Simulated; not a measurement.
# Yb8, PBE: a self-consistent calculation at fixed positions

Program: an electronic-structure code (development build), plane waves with its own PAW datasets. The cell is strained, with displaced atoms. It was generated, and needn't be a real material.

## Input

Lengths are in Å, energies in eV and positions fractional. Keys for the starting density, mixing and convergence are left out.

```yaml
crystal:
  lattice:
    - [-5.38655, -0.081017, 0.014025]
    - [-2.633295, 5.433997, 8.364104]
    - [2.781305, 5.574912, -2.832641]
  atoms:
    - { symbol: Yb, position: [0.045647, 0.019666, 0.077324] }
    - { symbol: Yb, position: [0.420502, 0.541765, 0.461596] }
    - { symbol: Yb, position: [0.665804, 0.778969, 0.247082] }
    - { symbol: Yb, position: [0.564742, 0.183781, 0.346589] }
    - { symbol: Yb, position: [0.30827, 0.224792, 0.812005] }
    - { symbol: Yb, position: [0.898367, 0.380772, 0.19536] }
    - { symbol: Yb, position: [0.097465, 0.656178, 0.837982] }
    - { symbol: Yb, position: [0.4755, 0.870985, 0.670175] }
kpoints:
  mp_grid: { grid: [4, 2, 3], shift: [0.5, 0.5, 0.0] }
magnetization:
  spin_polarized: false
scf:
  occupations: { method: fermi_dirac }
  lower_state_search: "off"
hamiltonian:
  pseudopotentials: { kind: paw }
  xc: pbe
basis:
  ecutwfc: 420
```

## Result

- Free energy: -110358.6201 eV per cell, -13794.8275 eV per atom (its zero depends on the PAW datasets)
- Energy extrapolated to zero smearing: -110358.2580 eV per cell
- Valence electrons: 192
- k-points at the start of the run: 12
- Spin: not polarised

Electrons near each atom are the smooth valence density's integral over a sphere (radii in Å: Yb 1.40). The spheres may overlap, only waves up to 11 Å⁻¹ are summed, and the values aren't ionic charges.

| Atom | Electrons |
|---|---|
| Yb 1 | 21.97 |
| Yb 2 | 21.96 |
| Yb 3 | 21.97 |
| Yb 4 | 22.00 |
| Yb 5 | 21.95 |
| Yb 6 | 21.96 |
| Yb 7 | 21.95 |
| Yb 8 | 21.98 |

Long-wave Fourier components of the smooth valence density, as its integral over the cell times exp(-iG·r), in electrons:

| h k l | d, Å | Re | Im |
|---|---|---|---|
| 0 1 0 | 9.932 | 3.92 | 2.12 |
| 0 0 1 | 6.176 | 2.64 | -17.6 |
| 0 1 1 | 5.517 | -1.20 | -2.48 |
| 0 1 -1 | 5.009 | 33.0 | -11.4 |
| 0 2 0 | 4.966 | -22.1 | -7.50 |
| 1 0 -1 | 4.897 | 5.39 | -2.89 |
| 1 1 0 | 4.784 | -15.5 | -2.10 |
| 1 1 -1 | 4.779 | 12.2 | 8.78 |
| 1 0 0 | 4.708 | -21.4 | -11.4 |
| 0 2 1 | 4.091 | 9.96 | -10.2 |
| 1 -1 -1 | 4.086 | -0.70 | -9.73 |
| 1 2 0 | 3.998 | -3.58 | -13.8 |
| 1 2 -1 | 3.888 | 3.82 | 22.2 |
| 1 -1 0 | 3.869 | -2.15 | 6.66 |

This state isn't known to be the ground state.
